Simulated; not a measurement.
# K2Si8Sn4, r2SCAN: a self-consistent calculation at fixed positions

Program: an electronic-structure code (development build), plane waves with its own PAW datasets. The cell is a known structure type with other elements put in, at an estimated volume, with no exact symmetry. It was generated, and needn't be a real material.

## Input

Lengths are in Å, energies in eV and positions fractional. Keys for the starting density, mixing and convergence are left out.

```yaml
crystal:
  lattice:
    - [-4.26301147, 4.27306239, 3.92141398]
    - [4.2385038, -4.24380487, 3.86325089]
    - [4.24054313, 4.22133653, -3.88976319]
  atoms:
    - { symbol: K, position: [0.454454, 0.017547, 0.519172] }
    - { symbol: K, position: [0.953576, 0.417442, 0.456254] }
    - { symbol: Si, position: [0.201198, 0.179522, 0.299804] }
    - { symbol: Si, position: [0.7947, 0.100602, 0.987383] }
    - { symbol: Si, position: [0.920513, 0.900764, 0.663064] }
    - { symbol: Si, position: [0.052785, 0.772859, 0.014627] }
    - { symbol: Si, position: [0.782009, 0.498103, 0.056227] }
    - { symbol: Si, position: [0.296862, 0.267083, 0.756258] }
    - { symbol: Si, position: [0.48859, 0.752869, 0.002604] }
    - { symbol: Si, position: [0.562607, 0.584611, 0.33177] }
    - { symbol: Sn, position: [0.667268, 0.634268, 0.717043] }
    - { symbol: Sn, position: [0.426123, 0.128139, 0.015344] }
    - { symbol: Sn, position: [0.871158, 0.843577, 0.223501] }
    - { symbol: Sn, position: [0.152972, 0.455635, 0.013994] }
kpoints:
  mp_grid: { grid: [3, 3, 3], shift: [0.5, 0.5, 0.5] }
magnetization:
  spin_polarized: false
scf:
  occupations: { method: gaussian, width: 0.0584 }
  lower_state_search: "off"
hamiltonian:
  pseudopotentials: { kind: paw }
  xc: r2scan
basis:
  ecutwfc: 500
```

## Result

- Free energy: -32336.6675 eV per cell, -2309.7620 eV per atom (its zero depends on the PAW datasets)
- Energy extrapolated to zero smearing: -32336.6602 eV per cell
- Valence electrons: 106
- k-points at the start of the run: 14
- Spin: not polarised

Electrons near each atom are the smooth valence density's integral over a sphere (radii in Å: K 1.40, Si 1.40, Sn 1.40). The spheres may overlap, only waves up to 11 Å⁻¹ are summed, and the values aren't ionic charges.

| Atom | Electrons |
|---|---|
| K 1 | 7.95 |
| K 2 | 7.93 |
| Si 3 | 3.42 |
| Si 4 | 3.28 |
| Si 5 | 3.54 |
| Si 6 | 3.84 |
| Si 7 | 3.94 |
| Si 8 | 3.37 |
| Si 9 | 3.46 |
| Si 10 | 3.44 |
| Sn 11 | 12.67 |
| Sn 12 | 12.43 |
| Sn 13 | 13.11 |
| Sn 14 | 12.47 |

Long-wave Fourier components of the smooth valence density, as its integral over the cell times exp(-iG·r), in electrons:

| h k l | d, Å | Re | Im |
|---|---|---|---|
| 1 -1 0 | 6.017 | 11.0 | -6.83 |
| 0 0 1 | 5.985 | 16.4 | -4.42 |
| 1 0 0 | 5.760 | -0.41 | 5.26 |
| 1 0 -1 | 5.752 | 1.41 | 1.84 |
| 0 1 -1 | 5.718 | -1.59 | 2.96 |
| 0 1 0 | 5.716 | -2.83 | 4.04 |
| 1 -1 1 | 4.247 | 0.95 | 2.89 |
| 1 -1 -1 | 4.239 | 0.03 | -0.39 |
| 1 1 -1 | 3.892 | -18.0 | 17.3 |
| 2 -1 0 | 3.432 | 6.08 | 28.1 |
| 2 -1 -1 | 3.428 | 8.65 | 15.9 |
| 1 0 1 | 3.412 | -1.59 | -21.1 |
| 1 0 -2 | 3.407 | -8.33 | -22.9 |
| 1 -2 1 | 3.406 | 1.58 | -19.4 |

This state isn't known to be the ground state.
